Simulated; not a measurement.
# NS2Cl5OSb, PBE: a self-consistent calculation at fixed positions

Program: an electronic-structure code (development build), plane waves with its own PAW datasets. The cell is a crystal's, with a point defect. It was generated, and needn't be a real material.

## Input

Lengths are in Å, energies in eV and positions fractional. Keys for the starting density, mixing and convergence are left out.

```yaml
crystal:
  lattice:
    - [0.003707, -0.029426, 6.916975]
    - [4.593896, -4.002006, 3.477524]
    - [4.554857, 3.960813, -3.472648]
  atoms:
    - { symbol: "N", position: [0.009554, 0.504634, 0.506805] }
    - { symbol: S, position: [0.192495, 0.322541, 0.687934] }
    - { symbol: S, position: [0.810538, 0.698514, 0.312736] }
    - { symbol: Cl, position: [0.311932, 0.703031, 0.303854] }
    - { symbol: O, position: [0.729247, 0.267943, 0.720721] }
    - { symbol: Sb, position: [0.999563, 0.995004, 0.008516] }
    - { symbol: Cl, position: [0.229973, 0.185546, 0.171679] }
    - { symbol: Cl, position: [0.238753, 0.81741, 0.815623] }
    - { symbol: Cl, position: [0.770041, 0.185099, 0.179309] }
    - { symbol: Cl, position: [0.755635, 0.828502, 0.843486] }
kpoints:
  mp_grid: { grid: [4, 3, 3], shift: [0.5, 0.5, 0.5] }
magnetization:
  spin_polarized: true
scf:
  occupations: { method: fermi_dirac, width: 0.0107 }
hamiltonian:
  pseudopotentials: { kind: paw }
  xc: pbe
total_charge: -2
basis:
  ecutwfc: 420
```

## Result

- Free energy: -14628.8949 eV per cell, -1462.8895 eV per atom (its zero depends on the PAW datasets)
- Energy extrapolated to zero smearing: -14628.8934 eV per cell
- Valence electrons: 75
- k-points at the start of the run: 18
- Spin: collinear
- Total spin moment of the cell: about -0.9 μB

Electrons near each atom are the smooth valence density's integral over a sphere (radii in Å: N 1.02, S 1.32, Cl 1.28, O 0.95, Sb 1.40). The spheres may overlap, only waves up to 11 Å⁻¹ are summed, and the values aren't ionic charges. The spin moments are the program's own, from other spheres that don't overlap.

| Atom | Electrons | Spin moment, μB |
|---|---|---|
| N 1 | 5.55 | -0.19 |
| S 2 | 6.20 | -0.05 |
| S 3 | 5.91 | -0.05 |
| Cl 4 | 6.30 | 0.00 |
| O 5 | 5.44 | 0.02 |
| Sb 6 | 13.51 | 0.00 |
| Cl 7 | 6.32 | 0.00 |
| Cl 8 | 6.29 | -0.01 |
| Cl 9 | 6.37 | -0.01 |
| Cl 10 | 6.35 | 0.00 |

Long-wave Fourier components of the smooth valence density, as its integral over the cell times exp(-iG·r), in electrons:

| h k l | d, Å | Re | Im |
|---|---|---|---|
| 0 1 0 | 6.020 | 12.0 | 0.39 |
| 0 0 1 | 5.967 | 12.4 | -0.53 |
| 1 1 0 | 5.520 | 11.1 | 0.65 |
| 1 0 -1 | 5.515 | 10.3 | 1.60 |
| 1 1 -1 | 5.235 | 18.7 | 0.15 |
| 1 0 0 | 5.192 | 18.7 | 0.27 |
| 0 1 1 | 4.574 | 21.5 | -0.46 |
| 0 1 -1 | 3.966 | 18.9 | -0.11 |
| 2 1 -1 | 3.458 | 11.9 | -0.92 |
| 1 2 0 | 3.456 | 13.0 | -0.85 |
| 1 -1 -1 | 3.441 | 13.5 | 2.55 |
| 1 0 -2 | 3.433 | 13.4 | 1.77 |
| 1 1 1 | 3.424 | 11.1 | 0.45 |
| 1 2 -1 | 3.240 | 2.07 | -0.28 |

This state isn't known to be the ground state.
